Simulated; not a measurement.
# O4F4Sb4, r2SCAN: a self-consistent calculation at fixed positions

Program: an electronic-structure code (development build), plane waves with its own PAW datasets. The cell is a slab in vacuum. It was generated, and needn't be a real material.

## Input

Lengths are in Å, energies in eV and positions fractional. Keys for the starting density, mixing and convergence are left out.

```yaml
crystal:
  lattice:
    - [5.551051, 0.0, 0.0]
    - [-0.08197, 9.054922, 0.0]
    - [0.0, 0.0, 19.46171401]
  atoms:
    - { symbol: O, position: [0.113451, 0.0526, 0.55010416] }
    - { symbol: O, position: [0.615091, 0.445861, 0.4467179] }
    - { symbol: O, position: [0.445992, 0.566652, 0.54827164] }
    - { symbol: O, position: [0.88222, 0.944365, 0.44071677] }
    - { symbol: F, position: [0.016545, 0.244885, 0.44134578] }
    - { symbol: F, position: [0.574153, 0.244827, 0.55595734] }
    - { symbol: F, position: [0.477798, 0.777215, 0.44737374] }
    - { symbol: F, position: [0.957094, 0.721337, 0.56324505] }
    - { symbol: Sb, position: [0.203428, 0.07093, 0.43675495] }
    - { symbol: Sb, position: [0.720875, 0.404405, 0.55126615] }
    - { symbol: Sb, position: [0.315481, 0.579838, 0.43987232] }
    - { symbol: Sb, position: [0.780441, 0.950631, 0.55002456] }
kpoints:
  mp_grid: { grid: [3, 2, 1], shift: [0.5, 0.0, 0.0] }
magnetization:
  spin_polarized: false
scf:
  occupations: { method: fermi_dirac }
  lower_state_search: "off"
hamiltonian:
  pseudopotentials: { kind: paw }
  xc: r2scan
efield:
  axis: 3
  dipole_correction: true
basis:
  ecutwfc: 500
```

## Result

- Free energy: -31502.5178 eV per cell, -2625.2098 eV per atom (its zero depends on the PAW datasets)
- Energy extrapolated to zero smearing: -31502.5154 eV per cell
- Valence electrons: 112
- k-points at the start of the run: 4
- Spin: not polarised

Electrons near each atom are the smooth valence density's integral over a sphere (radii in Å: O 0.95, F 0.96, Sb 1.40). The spheres may overlap, only waves up to 11 Å⁻¹ are summed, and the values aren't ionic charges.

| Atom | Electrons |
|---|---|
| O 1 | 5.58 |
| O 2 | 5.63 |
| O 3 | 5.55 |
| O 4 | 5.57 |
| F 5 | 6.75 |
| F 6 | 6.95 |
| F 7 | 6.71 |
| F 8 | 6.61 |
| Sb 9 | 13.06 |
| Sb 10 | 13.88 |
| Sb 11 | 12.95 |
| Sb 12 | 12.79 |

Long-wave Fourier components of the smooth valence density, as its integral over the cell times exp(-iG·r), in electrons:

| h k l | d, Å | Re | Im |
|---|---|---|---|
| 0 0 1 | 19.462 | -104 | -2.04 |
| 0 0 2 | 9.731 | 81.6 | 3.19 |
| 0 1 0 | 9.055 | 2.48 | -2.31 |
| 0 1 1 | 8.210 | -1.60 | 1.31 |
| 0 1 -1 | 8.210 | -2.81 | 3.05 |
| 0 1 2 | 6.629 | 0.20 | -0.34 |
| 0 1 -2 | 6.629 | 2.71 | -3.24 |
| 0 0 3 | 6.487 | -49.9 | -2.92 |
| 1 0 0 | 5.551 | -1.74 | 6.21 |
| 1 0 1 | 5.338 | -11.6 | -5.89 |
| 1 0 -1 | 5.338 | 15.4 | -6.54 |
| 0 1 3 | 5.274 | 1.53 | -0.34 |
| 0 1 -3 | 5.274 | -2.39 | 2.77 |
| 0 0 4 | 4.865 | 15.4 | 1.24 |

This state isn't known to be the ground state.
